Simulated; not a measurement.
# Mg2C2O6, a composed functional: a self-consistent calculation at fixed positions

Program: an electronic-structure code (development build), plane waves with its own PAW datasets. The cell matches entry 9000971 of the Crystallography Open Database, at 0.975 times its volume per atom.

## Input

Lengths are in Å, energies in eV and positions fractional. Keys for the starting density, mixing and convergence are left out.

```yaml
crystal:
  lattice:
    - [4.595852, 0.0, 0.0]
    - [-2.297926, 3.980127, 0.0]
    - [-2.297926, 1.326709, 4.964045]
  atoms:
    - { symbol: Mg, position: [0.0, 0.0, 0.0] }
    - { symbol: Mg, position: [0.5, 0.5, 0.5] }
    - { symbol: C, position: [0.25, 0.75, 0.75] }
    - { symbol: C, position: [0.75, 0.25, 0.25] }
    - { symbol: O, position: [0.5278, 0.75, 0.75] }
    - { symbol: O, position: [0.25, 0.0278, 0.75] }
    - { symbol: O, position: [0.9722, 0.4722, 0.75] }
    - { symbol: O, position: [0.4722, 0.25, 0.25] }
    - { symbol: O, position: [0.75, 0.9722, 0.25] }
    - { symbol: O, position: [0.0278, 0.5278, 0.25] }
kpoints:
  mp_grid: { grid: [5, 5, 4], shift: [0.5, 0.5, 0.0] }
magnetization:
  spin_polarized: false
scf:
  occupations: { method: fermi_dirac, width: 0.0447 }
  lower_state_search: "off"
hamiltonian:
  pseudopotentials: { kind: paw }
  xc: { exchange: r2scan, correlation: pbe }
basis:
  ecutwfc: 500
```

## Result

- Free energy: -7774.6115 eV per cell, -777.4611 eV per atom (its zero depends on the PAW datasets)
- Energy extrapolated to zero smearing: -7774.6115 eV per cell
- Valence electrons: 64
- k-points at the start of the run: 33
- Spin: not polarised

Electrons near each atom are the smooth valence density's integral over a sphere (radii in Å: Mg 1.40, C 1.06, O 0.95). The spheres may overlap, only waves up to 11 Å⁻¹ are summed, and the values aren't ionic charges.

| Atom | Electrons |
|---|---|
| Mg 1 | 9.53 |
| Mg 2 | 9.53 |
| C 3 | 6.06 |
| C 4 | 6.06 |
| O 5 | 6.08 |
| O 6 | 6.08 |
| O 7 | 6.08 |
| O 8 | 6.08 |
| O 9 | 6.08 |
| O 10 | 6.08 |

Long-wave Fourier components of the smooth valence density, as its integral over the cell times exp(-iG·r), in electrons:

| h k l | d, Å | Re | Im |
|---|---|---|---|
| 0 1 1 | 3.510 | 4.12 | 0.00 |
| 1 0 -1 | 3.510 | 4.12 | 0.00 |
| 1 -1 0 | 3.510 | 4.12 | 0.00 |
| 0 1 -1 | 2.719 | 22.5 | 0.00 |
| 1 0 1 | 2.719 | 22.5 | 0.00 |
| 1 -1 -2 | 2.719 | 22.5 | 0.00 |
| 0 0 2 | 2.482 | -13.7 | 0.00 |
| 1 1 0 | 2.298 | 5.83 | 0.00 |
| 1 -2 -1 | 2.298 | 5.83 | 0.00 |
| 2 -1 -1 | 2.298 | 5.83 | 0.00 |
| 1 1 1 | 2.085 | 15.1 | 0.00 |
| 1 1 -1 | 2.085 | -15.1 | 0.00 |
| 1 -2 0 | 2.085 | 15.1 | 0.00 |
| 1 -2 -2 | 2.085 | -15.1 | 0.00 |

This state isn't known to be the ground state.
